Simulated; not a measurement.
# Te2Cu4Br11, r2SCAN: a self-consistent calculation at fixed positions

Program: an electronic-structure code (development build), plane waves with its own PAW datasets. The cell is a crystal's, with a point defect. It was generated, and needn't be a real material.

## Input

Lengths are in Å, energies in eV and positions fractional. Keys for the starting density, mixing and convergence are left out.

```yaml
crystal:
  lattice:
    - [-5.044496, -0.088511, 5.447026]
    - [5.020739, 0.060929, 5.423269]
    - [0.14944, 10.236868, -0.027582]
  atoms:
    - { symbol: Te, position: [0.01689, 0.975876, 0.000406] }
    - { symbol: Te, position: [0.470182, 0.529753, 0.49152] }
    - { symbol: Cu, position: [0.968144, 0.505778, 0.237506] }
    - { symbol: Cu, position: [0.495365, 0.020947, 0.735421] }
    - { symbol: Cu, position: [0.946211, 0.55259, 0.762349] }
    - { symbol: Cu, position: [0.475987, 0.993197, 0.23085] }
    - { symbol: Br, position: [0.224122, 0.770948, 0.471642] }
    - { symbol: Br, position: [0.760364, 0.266923, 0.009613] }
    - { symbol: Br, position: [0.017588, 0.950066, 0.280747] }
    - { symbol: Br, position: [0.516222, 0.504103, 0.747058] }
    - { symbol: Br, position: [0.252899, 0.74886, 0.995447] }
    - { symbol: Br, position: [0.722679, 0.27749, 0.489043] }
    - { symbol: Br, position: [0.001699, 0.008656, 0.754065] }
    - { symbol: Br, position: [0.483377, 0.498941, 0.25176] }
    - { symbol: Br, position: [0.24224, 0.245589, 0.983784] }
    - { symbol: Br, position: [0.711393, 0.750534, 0.54341] }
    - { symbol: Br, position: [0.780259, 0.770551, 0.991868] }
kpoints:
  mp_grid: { grid: [3, 3, 2], shift: [0.0, 0.5, 0.0] }
magnetization:
  spin_polarized: false
scf:
  occupations: { method: fermi_dirac }
  lower_state_search: "off"
hamiltonian:
  pseudopotentials: { kind: paw }
  xc: r2scan
basis:
  ecutwfc: 500
```

## Result

- Free energy: -71228.8478 eV per cell, -4189.9322 eV per atom (its zero depends on the PAW datasets)
- Energy extrapolated to zero smearing: -71228.7696 eV per cell
- Valence electrons: 185
- k-points at the start of the run: 10
- Spin: not polarised

Electrons near each atom are the smooth valence density's integral over a sphere (radii in Å: Te 1.40, Cu 1.40, Br 1.40). The spheres may overlap, only waves up to 11 Å⁻¹ are summed, and the values aren't ionic charges.

| Atom | Electrons |
|---|---|
| Te 1 | 14.15 |
| Te 2 | 14.12 |
| Cu 3 | 17.74 |
| Cu 4 | 17.72 |
| Cu 5 | 17.74 |
| Cu 6 | 17.73 |
| Br 7 | 6.18 |
| Br 8 | 6.05 |
| Br 9 | 6.04 |
| Br 10 | 6.10 |
| Br 11 | 6.22 |
| Br 12 | 6.12 |
| Br 13 | 6.09 |
| Br 14 | 6.13 |
| Br 15 | 6.05 |
| Br 16 | 6.06 |
| Br 17 | 6.17 |

Long-wave Fourier components of the smooth valence density, as its integral over the cell times exp(-iG·r), in electrons:

| h k l | d, Å | Re | Im |
|---|---|---|---|
| 0 0 1 | 10.233 | 9.02 | 0.25 |
| 1 0 0 | 7.400 | -0.77 | 7.24 |
| 0 1 0 | 7.368 | 0.62 | 17.1 |
| 1 0 -1 | 6.070 | 38.6 | -3.19 |
| 0 1 1 | 6.031 | 23.0 | -3.78 |
| 0 1 -1 | 5.929 | 25.1 | -7.28 |
| 1 0 1 | 5.926 | 23.3 | -4.37 |
| 1 1 0 | 5.435 | -14.9 | -4.06 |
| 0 0 2 | 5.117 | -27.0 | -2.68 |
| 1 -1 0 | 5.031 | -24.3 | -21.7 |
| 1 1 -1 | 4.810 | -4.39 | 5.24 |
| 1 1 1 | 4.790 | -13.9 | -3.61 |
| 1 -1 -1 | 4.568 | -4.17 | -13.0 |
| 1 -1 1 | 4.463 | 6.80 | -0.30 |

This state isn't known to be the ground state.
